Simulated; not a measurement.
# Pt4Ge2La4, PBE0: a self-consistent calculation at fixed positions

Program: an electronic-structure code (development build), plane waves with its own PAW datasets. The cell is a known structure type with other elements put in, then strained and with its atoms displaced. It was generated, and needn't be a real material.

## Input

Lengths are in Å, energies in eV and positions fractional. Keys for the starting density, mixing and convergence are left out.

```yaml
crystal:
  lattice:
    - [5.131562, 3.061954, -0.056235]
    - [5.020061, -2.87082, -0.096191]
    - [1.990333, -0.018714, -7.970333]
  atoms:
    - { symbol: Pt, position: [0.289532, 0.986811, 0.990793] }
    - { symbol: Pt, position: [0.005817, 0.741632, 0.483546] }
    - { symbol: Pt, position: [0.73909, 0.987702, 0.003754] }
    - { symbol: Pt, position: [0.013294, 0.252293, 0.509066] }
    - { symbol: Ge, position: [0.145127, 0.863841, 0.742637] }
    - { symbol: Ge, position: [0.873694, 0.129846, 0.262219] }
    - { symbol: La, position: [0.489415, 0.200343, 0.661508] }
    - { symbol: La, position: [0.796121, 0.511883, 0.85887] }
    - { symbol: La, position: [0.513513, 0.77033, 0.356415] }
    - { symbol: La, position: [0.200005, 0.488075, 0.14021] }
kpoints:
  mp_grid: { grid: [2, 2, 1], shift: [0, 0, 0] }
magnetization:
  spin_polarized: false
scf:
  occupations: { method: fermi_dirac, width: 0.0823 }
hamiltonian:
  pseudopotentials: { kind: paw }
  xc: pbe0
basis:
  ecutwfc: 420
```

## Result

The hybrid ran on the mesh above. Its free energy and density were then corrected to a 4×4×3 mesh, by adding the change that a PBE run showed between the two meshes.

- Free energy: -83705.8242 eV per cell, -8370.5824 eV per atom (its zero depends on the PAW datasets)
- Valence electrons: 144
- k-points at the start of the run: 4
- Spin: not polarised

Electrons near each atom are the smooth valence density's integral over a sphere (radii in Å: Pt 1.40, Ge 1.40, La 1.40). The spheres may overlap, only waves up to 11 Å⁻¹ are summed, and the values aren't ionic charges.

| Atom | Electrons |
|---|---|
| Pt 1 | 17.04 |
| Pt 2 | 17.08 |
| Pt 3 | 17.03 |
| Pt 4 | 17.08 |
| Ge 5 | 12.96 |
| Ge 6 | 12.97 |
| La 7 | 8.15 |
| La 8 | 8.15 |
| La 9 | 8.12 |
| La 10 | 8.15 |

Long-wave Fourier components of the smooth valence density, as its integral over the cell times exp(-iG·r), in electrons:

| h k l | d, Å | Re | Im |
|---|---|---|---|
| 0 0 1 | 7.939 | -0.41 | 0.46 |
| 1 0 0 | 5.166 | 30.9 | -2.15 |
| 0 1 0 | 4.986 | 33.5 | 2.98 |
| 1 1 0 | 4.903 | 8.09 | -1.24 |
| 1 1 1 | 4.754 | -2.21 | -0.16 |
| 1 0 1 | 4.596 | -14.4 | -0.61 |
| 0 1 1 | 4.524 | 13.4 | 3.15 |
| 1 0 -1 | 4.106 | -33.1 | 4.07 |
| 0 1 -1 | 3.975 | 23.7 | 0.66 |
| 0 0 2 | 3.970 | 24.8 | 3.27 |
| 1 1 -1 | 3.762 | -7.51 | 1.59 |
| 1 1 2 | 3.566 | -8.23 | 1.27 |
| 1 0 2 | 3.353 | -0.44 | 0.68 |
| 0 1 2 | 3.347 | -0.93 | 2.76 |

This state isn't known to be the ground state.
